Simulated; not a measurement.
# K2LiAlF6, PBE: a self-consistent calculation at fixed positions

Program: an electronic-structure code (development build), plane waves with its own PAW datasets. The cell is disordered. It was generated, and needn't be a real material.

## Input

Lengths are in Å, energies in eV and positions fractional. Keys for the starting density, mixing and convergence are left out.

```yaml
crystal:
  lattice:
    - [4.850869, 1.263915, 0.303197]
    - [-0.282347, 5.771133, -0.344265]
    - [-0.152223, -0.254659, 4.400258]
  atoms:
    - { symbol: K, position: [0.675641, 0.71811, 0.459193] }
    - { symbol: K, position: [0.122896, 0.222713, 0.18572] }
    - { symbol: Li, position: [0.650635, 0.116802, 0.904732] }
    - { symbol: Al, position: [0.220179, 0.553188, 0.679766] }
    - { symbol: F, position: [0.341661, 0.567531, 0.121134] }
    - { symbol: F, position: [0.907846, 0.654212, 0.957216] }
    - { symbol: F, position: [0.432592, 0.796715, 0.983118] }
    - { symbol: F, position: [0.572507, 0.46463, 0.867901] }
    - { symbol: F, position: [0.181362, 0.77799, 0.359227] }
    - { symbol: F, position: [0.626297, 0.300303, 0.331244] }
kpoints:
  mp_grid: { grid: [4, 3, 4], shift: [0.0, 0.5, 0.5] }
magnetization:
  spin_polarized: false
scf:
  occupations: { method: methfessel_paxton, width: 0.0125 }
  lower_state_search: "off"
hamiltonian:
  pseudopotentials: { kind: paw }
  xc: pbe
basis:
  ecutwfc: 420
```

## Result

- Free energy: -8661.3382 eV per cell, -866.1338 eV per atom (its zero depends on the PAW datasets)
- Energy extrapolated to zero smearing: -8661.3382 eV per cell
- Valence electrons: 66
- k-points at the start of the run: 24
- Spin: not polarised

Electrons near each atom are the smooth valence density's integral over a sphere (radii in Å: K 1.40, Li 1.40, Al 1.40, F 0.96). The spheres may overlap, only waves up to 11 Å⁻¹ are summed, and the values aren't ionic charges.

| Atom | Electrons |
|---|---|
| K 1 | 8.04 |
| K 2 | 7.96 |
| Li 3 | 2.75 |
| Al 4 | 2.49 |
| F 5 | 6.89 |
| F 6 | 6.74 |
| F 7 | 6.81 |
| F 8 | 6.79 |
| F 9 | 6.75 |
| F 10 | 6.71 |

Long-wave Fourier components of the smooth valence density, as its integral over the cell times exp(-iG·r), in electrons:

| h k l | d, Å | Re | Im |
|---|---|---|---|
| 0 1 0 | 5.630 | -15.2 | 12.0 |
| 1 0 0 | 4.917 | -10.8 | -1.04 |
| 0 0 1 | 4.378 | 11.4 | -13.1 |
| 1 1 0 | 4.144 | 9.29 | -3.70 |
| 0 1 -1 | 3.677 | -2.66 | 2.45 |
| 1 -1 0 | 3.379 | 1.59 | -2.33 |
| 1 0 1 | 3.330 | -11.5 | -7.28 |
| 0 1 1 | 3.271 | -8.65 | 0.81 |
| 1 0 -1 | 3.212 | 5.71 | -1.68 |
| 1 1 -1 | 3.100 | -0.48 | 3.61 |
| 1 1 1 | 2.926 | -0.03 | -6.66 |
| 0 2 0 | 2.815 | -16.0 | -3.69 |
| 1 -1 1 | 2.810 | 2.23 | 6.27 |
| 1 2 0 | 2.690 | -2.82 | -7.05 |

This state isn't known to be the ground state.
